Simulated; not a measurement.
# Yb2P4Ni4, r2SCAN: a self-consistent calculation at fixed positions

Program: an electronic-structure code (development build), plane waves with its own PAW datasets. The cell is a slab in vacuum. It was generated, and needn't be a real material.

## Input

Lengths are in Å, energies in eV and positions fractional. Keys for the starting density, mixing and convergence are left out.

```yaml
crystal:
  lattice:
    - [3.855797, 0.0, 0.0]
    - [0.000275, -3.852119, 0.0]
    - [0.0, 0.0, 25.11758769]
  atoms:
    - { symbol: Yb, position: [0.67709, 0.307212, 0.43286992] }
    - { symbol: Yb, position: [0.27885, 0.781292, 0.61195537] }
    - { symbol: P, position: [0.273481, 0.831463, 0.47836937] }
    - { symbol: P, position: [0.7252, 0.328383, 0.66159171] }
    - { symbol: P, position: [0.189839, 0.85741, 0.37833531] }
    - { symbol: P, position: [0.697246, 0.372069, 0.58187647] }
    - { symbol: Ni, position: [0.695436, 0.810017, 0.33840829] }
    - { symbol: Ni, position: [0.169367, 0.276429, 0.52112939] }
    - { symbol: Ni, position: [0.217885, 0.317401, 0.34468104] }
    - { symbol: Ni, position: [0.656651, 0.831008, 0.52928658] }
kpoints:
  mp_grid: { grid: [5, 5, 1], shift: [0.0, 0.5, 0.0] }
magnetization:
  spin_polarized: false
scf:
  occupations: { method: fermi_dirac }
  lower_state_search: standard
hamiltonian:
  pseudopotentials: { kind: paw }
  xc: r2scan
efield:
  axis: 3
  dipole_correction: true
basis:
  ecutwfc: 500
```

## Result

- Free energy: -54033.7173 eV per cell, -5403.3717 eV per atom (its zero depends on the PAW datasets)
- Energy extrapolated to zero smearing: -54033.5595 eV per cell
- Valence electrons: 140
- k-points at the start of the run: 13
- Spin: not polarised

Electrons near each atom are the smooth valence density's integral over a sphere (radii in Å: Yb 1.40, P 1.39, Ni 1.38). The spheres may overlap, only waves up to 11 Å⁻¹ are summed, and the values aren't ionic charges.

| Atom | Electrons |
|---|---|
| Yb 1 | 22.16 |
| Yb 2 | 22.31 |
| P 3 | 5.51 |
| P 4 | 4.70 |
| P 5 | 5.48 |
| P 6 | 5.36 |
| Ni 7 | 17.75 |
| Ni 8 | 18.13 |
| Ni 9 | 18.00 |
| Ni 10 | 18.39 |

Long-wave Fourier components of the smooth valence density, as its integral over the cell times exp(-iG·r), in electrons:

| h k l | d, Å | Re | Im |
|---|---|---|---|
| 0 0 1 | 25.118 | -110 | -16.2 |
| 0 0 2 | 12.559 | 43.5 | 13.4 |
| 0 0 3 | 8.373 | 11.3 | 8.03 |
| 0 0 4 | 6.279 | -23.2 | -28.1 |
| 0 0 5 | 5.024 | 0.33 | 27.4 |
| 0 0 6 | 4.186 | 23.7 | -6.66 |
| 1 0 0 | 3.856 | -15.5 | -2.75 |
| 0 1 0 | 3.852 | 1.14 | -0.57 |
| 1 0 1 | 3.811 | 25.1 | 2.04 |
| 1 0 -1 | 3.811 | 0.43 | 0.05 |
| 0 1 1 | 3.808 | -15.4 | 6.30 |
| 0 1 -1 | 3.808 | 12.9 | 0.16 |
| 1 0 2 | 3.686 | -26.8 | 2.25 |
| 1 0 -2 | 3.686 | 14.4 | 5.22 |

This state isn't known to be the ground state.
